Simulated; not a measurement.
# CaPtS6, revPBE with spin-orbit coupling: a self-consistent calculation at fixed positions

Program: an electronic-structure code (development build), plane waves with its own PAW datasets. The cell is a known structure type with other elements put in, then strained and with its atoms displaced. It was generated, and needn't be a real material.

## Input

Lengths are in Å, energies in eV and positions fractional. Keys for the starting density, mixing and convergence are left out.

```yaml
crystal:
  lattice:
    - [5.926394, 0.041421, 0.035665]
    - [-2.927325, 5.163572, 0.096533]
    - [0.009867, -3.331099, 5.90975]
  atoms:
    - { symbol: Ca, position: [0.999352, 0.006164, 0.99995] }
    - { symbol: Pt, position: [0.498209, 0.013966, 0.49546] }
    - { symbol: S, position: [0.283758, 0.165679, 0.748107] }
    - { symbol: S, position: [0.573036, 0.84199, 0.748463] }
    - { symbol: S, position: [0.885498, 0.465036, 0.722981] }
    - { symbol: S, position: [0.738608, 0.86193, 0.272891] }
    - { symbol: S, position: [0.438195, 0.150059, 0.265025] }
    - { symbol: S, position: [0.125486, 0.542019, 0.273481] }
kpoints:
  mp_grid: { grid: [4, 4, 3], shift: [0.5, 0.5, 0.0] }
magnetization:
  noncollinear: true
  spin_orbit: true
scf:
  occupations: { method: fermi_dirac }
hamiltonian:
  pseudopotentials: { kind: paw_fr }
  xc: revpbe
basis:
  ecutwfc: 420
```

## Result

- Free energy: -19812.3112 eV per cell, -2476.5389 eV per atom (its zero depends on the PAW datasets)
- Energy extrapolated to zero smearing: -19812.1257 eV per cell
- Valence electrons: 64
- k-points at the start of the run: 24
- Spin: spinor wavefunctions, with every site's spin moment under 0.01 μB

Electrons near each atom are the smooth valence density's integral over a sphere (radii in Å: Ca 1.40, Pt 1.40, S 1.32). The spheres may overlap, only waves up to 11 Å⁻¹ are summed, and the values aren't ionic charges.

| Atom | Electrons |
|---|---|
| Ca 1 | 8.75 |
| Pt 2 | 17.49 |
| S 3 | 5.22 |
| S 4 | 5.09 |
| S 5 | 5.12 |
| S 6 | 5.21 |
| S 7 | 5.34 |
| S 8 | 5.13 |

Long-wave Fourier components of the smooth valence density, as its integral over the cell times exp(-iG·r), in electrons:

| h k l | d, Å | Re | Im |
|---|---|---|---|
| 0 0 1 | 5.981 | -10.1 | -0.37 |
| 1 0 0 | 5.013 | -9.72 | 0.04 |
| 1 -1 0 | 4.933 | -9.57 | -0.78 |
| 0 1 -1 | 4.921 | -8.05 | 2.01 |
| 0 1 0 | 4.572 | 22.8 | -1.61 |
| 1 0 -1 | 4.423 | 21.4 | -0.32 |
| 1 -1 1 | 4.421 | 23.2 | 2.66 |
| 1 0 1 | 3.443 | 17.1 | -0.03 |
| 1 -1 -1 | 3.392 | 17.4 | 0.67 |
| 0 1 -2 | 3.322 | 17.0 | -2.76 |
| 0 1 1 | 3.011 | -3.55 | -0.12 |
| 1 1 -1 | 3.002 | 8.15 | -0.97 |
| 0 0 2 | 2.991 | 1.44 | 1.63 |
| 1 -2 1 | 2.966 | 8.88 | 3.16 |

This state isn't known to be the ground state.
